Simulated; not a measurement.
# Se4Gd2Ag2, PBE: a self-consistent calculation at fixed positions

Program: an electronic-structure code (development build), plane waves with its own PAW datasets. The cell matches entry 1509364 of the Crystallography Open Database, at 1.004 times its volume per atom.

## Input

Lengths are in Å, energies in eV and positions fractional. Keys for the starting density, mixing and convergence are left out.

```yaml
crystal:
  lattice:
    - [-4.01060083, 4.01060083, 6.23370541]
    - [4.01060083, -4.01060083, 6.23370541]
    - [4.01060083, 4.01060083, -6.23370541]
  atoms:
    - { symbol: Se, position: [0.77, 0.77, 0.0], spin: 0.0 }
    - { symbol: Se, position: [0.52, 0.02, 0.5], spin: 0.0 }
    - { symbol: Gd, position: [0.0, 0.0, 0.0], spin: 7.0 }
    - { symbol: Gd, position: [0.75, 0.25, 0.5], spin: -7.0 }
    - { symbol: Ag, position: [0.54, 0.54, 0.0], spin: 0.0 }
    - { symbol: Ag, position: [0.29, 0.79, 0.5], spin: 0.0 }
    - { symbol: Se, position: [0.23, 0.23, 0.0], spin: 0.0 }
    - { symbol: Se, position: [0.98, 0.48, 0.5], spin: 0.0 }
kpoints:
  mp_grid: { grid: [3, 3, 3], shift: [0.5, 0.5, 0.5] }
magnetization:
  spin_polarized: true
scf:
  occupations: { method: fermi_dirac }
hamiltonian:
  pseudopotentials: { kind: paw }
  xc: pbe
basis:
  ecutwfc: 420
```

## Result

- Free energy: -55722.9064 eV per cell, -6965.3633 eV per atom (its zero depends on the PAW datasets)
- Energy extrapolated to zero smearing: -55722.8312 eV per cell
- Valence electrons: 138
- k-points at the start of the run: 14 (the crystal's symmetry wasn't imposed)
- Spin: collinear
- Total spin moment of the cell: about 0.0 μB

Electrons near each atom are the smooth valence density's integral over a sphere (radii in Å: Se 1.40, Gd 1.40, Ag 1.40). The spheres may overlap, only waves up to 11 Å⁻¹ are summed, and the values aren't ionic charges. The spin moments are the program's own, from other spheres that don't overlap.

| Atom | Electrons | Spin moment, μB |
|---|---|---|
| Se 1 | 14.85 | 0.01 |
| Se 2 | 14.85 | -0.01 |
| Gd 3 | 15.48 | 6.76 |
| Gd 4 | 15.48 | -6.76 |
| Ag 5 | 17.68 | 0.00 |
| Ag 6 | 17.68 | 0.00 |
| Se 7 | 14.82 | 0.02 |
| Se 8 | 14.82 | -0.02 |

Long-wave Fourier components of the smooth valence density, as its integral over the cell times exp(-iG·r), in electrons:

| h k l | d, Å | Re | Im |
|---|---|---|---|
| 0 1 0 | 6.746 | 6.65 | 1.88 |
| 0 1 -1 | 6.746 | -1.88 | 6.65 |
| 1 0 0 | 6.746 | -1.88 | 6.65 |
| 1 0 -1 | 6.746 | 6.65 | 1.88 |
| 0 2 -1 | 4.195 | 1.78 | -14.7 |
| 1 1 0 | 4.195 | 1.78 | -14.7 |
| 1 1 -2 | 4.195 | 1.78 | -14.7 |
| 2 0 -1 | 4.195 | 1.78 | -14.7 |
| 1 -1 1 | 4.011 | 106 | 0.00 |
| 1 -1 -1 | 4.011 | 106 | 0.00 |
| 1 2 -2 | 3.690 | 2.07 | 17.5 |
| 1 2 -1 | 3.690 | -17.5 | 2.07 |
| 2 1 -2 | 3.690 | -17.5 | 2.07 |
| 2 1 -1 | 3.690 | 2.07 | 17.5 |

This state isn't known to be the ground state.
